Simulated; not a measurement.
# Cs2YCl6Na, PBE with spin-orbit coupling: a self-consistent calculation at fixed positions

Program: an electronic-structure code (development build), plane waves with its own PAW datasets. The cell matches entry 4344487 of the Crystallography Open Database, at 0.993 times its volume per atom.

## Input

Lengths are in Å, energies in eV and positions fractional. Keys for the starting density, mixing and convergence are left out.

```yaml
crystal:
  lattice:
    - [0.0, 5.356633, 5.356633]
    - [5.356633, 0.0, 5.356633]
    - [5.356633, 5.356633, 0.0]
  atoms:
    - { symbol: Cs, position: [0.25, 0.25, 0.25] }
    - { symbol: Cs, position: [0.75, 0.75, 0.75] }
    - { symbol: "Y", position: [0.0, 0.0, 0.0] }
    - { symbol: Cl, position: [0.7561, 0.2439, 0.2439] }
    - { symbol: Cl, position: [0.2439, 0.7561, 0.2439] }
    - { symbol: Cl, position: [0.2439, 0.7561, 0.7561] }
    - { symbol: Cl, position: [0.7561, 0.2439, 0.7561] }
    - { symbol: Cl, position: [0.2439, 0.2439, 0.7561] }
    - { symbol: Cl, position: [0.7561, 0.7561, 0.2439] }
    - { symbol: Na, position: [0.5, 0.5, 0.5] }
kpoints:
  mp_grid: { grid: [3, 3, 3], shift: [0.0, 0.0, 0.0] }
magnetization:
  noncollinear: true
  spin_orbit: true
scf:
  occupations: { method: fermi_dirac }
hamiltonian:
  pseudopotentials: { kind: paw_fr }
  xc: pbe
basis:
  ecutwfc: 420
```

## Result

- Free energy: -23184.4887 eV per cell, -2318.4489 eV per atom (its zero depends on the PAW datasets)
- Energy extrapolated to zero smearing: -23184.4887 eV per cell
- Valence electrons: 80
- k-points at the start of the run: 4
- Spin: spinor wavefunctions, with every site's spin moment under 0.01 μB

Electrons near each atom are the smooth valence density's integral over a sphere (radii in Å: Cs 1.40, Y 1.40, Cl 1.28, Na 1.40). The spheres may overlap, only waves up to 11 Å⁻¹ are summed, and the values aren't ionic charges.

| Atom | Electrons |
|---|---|
| Cs 1 | 6.67 |
| Cs 2 | 6.67 |
| Y 3 | 8.86 |
| Cl 4 | 6.25 |
| Cl 5 | 6.25 |
| Cl 6 | 6.25 |
| Cl 7 | 6.25 |
| Cl 8 | 6.25 |
| Cl 9 | 6.25 |
| Na 10 | 8.29 |

Long-wave Fourier components of the smooth valence density, as its integral over the cell times exp(-iG·r), in electrons:

| h k l | d, Å | Re | Im |
|---|---|---|---|
| 0 0 1 | 6.185 | 2.03 | 0.00 |
| 0 1 0 | 6.185 | 2.03 | 0.00 |
| 1 0 0 | 6.185 | 2.03 | 0.00 |
| 1 1 1 | 6.185 | 2.03 | 0.00 |
| 0 1 1 | 5.357 | 15.4 | 0.00 |
| 1 0 1 | 5.357 | 15.4 | 0.00 |
| 1 1 0 | 5.357 | 15.4 | 0.00 |
| 0 1 -1 | 3.788 | 13.2 | 0.00 |
| 1 0 -1 | 3.788 | 13.2 | 0.00 |
| 1 1 2 | 3.788 | 13.2 | 0.00 |
| 1 2 1 | 3.788 | 13.2 | 0.00 |
| 1 -1 0 | 3.788 | 13.2 | 0.00 |
| 2 1 1 | 3.788 | 13.2 | 0.00 |
| 0 1 2 | 3.230 | -1.51 | 0.00 |

This state isn't known to be the ground state.
